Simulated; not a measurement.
# AgTiS2, PBEsol: a self-consistent calculation at fixed positions

Program: an electronic-structure code (development build), plane waves with its own PAW datasets. The cell is a known structure type with other elements put in, at an estimated volume. It was generated, and needn't be a real material.

## Input

Lengths are in Å, energies in eV and positions fractional. Keys for the starting density, mixing and convergence are left out.

```yaml
crystal:
  lattice:
    - [3.47332762, 0.0, 0.0]
    - [-1.73666381, 3.00799077, 0.0]
    - [0.0, 0.0, 6.78787353]
  atoms:
    - { symbol: Ag, position: [0.3333, 0.6667, 0.545] }
    - { symbol: Ti, position: [0.0, 0.0, 0.0], spin: 1, spin_axis: [1.0, 0.0, 0.0] }
    - { symbol: S, position: [0.3333, 0.6667, 0.186] }
    - { symbol: S, position: [0.6667, 0.3333, 0.814] }
kpoints:
  mp_grid: { grid: [6, 6, 3], shift: [0.0, 0.0, 0.5] }
magnetization:
  noncollinear: true
  spin_orbit: false
  spin_spiral: { q: [-0.403, -0.011, -0.131] }
scf:
  occupations: { method: fermi_dirac }
hamiltonian:
  pseudopotentials: { kind: paw }
  xc: pbesol
basis:
  ecutwfc: 420
```

## Result

- Free energy: -11769.2336 eV per cell, -2942.3084 eV per atom (its zero depends on the PAW datasets)
- Energy extrapolated to zero smearing: -11769.1863 eV per cell
- Valence electrons: 43
- k-points at the start of the run: 56
- Spin: spinor wavefunctions, with every site's spin moment under 0.01 μB

Electrons near each atom are the smooth valence density's integral over a sphere (radii in Å: Ag 1.40, Ti 1.40, S 1.32). The spheres may overlap, only waves up to 11 Å⁻¹ are summed, and the values aren't ionic charges.

| Atom | Electrons |
|---|---|
| Ag 1 | 17.98 |
| Ti 2 | 11.37 |
| S 3 | 5.54 |
| S 4 | 5.57 |

Long-wave Fourier components of the smooth valence density, as its integral over the cell times exp(-iG·r), in electrons:

| h k l | d, Å | Re | Im |
|---|---|---|---|
| 0 0 1 | 6.788 | -2.02 | 4.80 |
| 0 0 2 | 3.394 | 15.1 | -7.32 |
| 0 1 0 | 3.008 | -1.65 | 10.9 |
| 1 0 0 | 3.008 | -1.65 | -10.9 |
| 1 -1 0 | 3.008 | -1.66 | 10.9 |
| 0 1 1 | 2.750 | 12.2 | -11.5 |
| 0 1 -1 | 2.750 | 10.9 | -8.17 |
| 1 0 1 | 2.750 | 10.9 | 8.17 |
| 1 0 -1 | 2.750 | 12.2 | 11.5 |
| 1 -1 1 | 2.750 | 12.2 | -11.5 |
| 1 -1 -1 | 2.750 | 10.9 | -8.17 |
| 0 0 3 | 2.263 | -3.50 | 7.32 |
| 0 1 2 | 2.251 | 8.49 | 9.74 |
| 0 1 -2 | 2.251 | -3.89 | 4.53 |

This state isn't known to be the ground state.
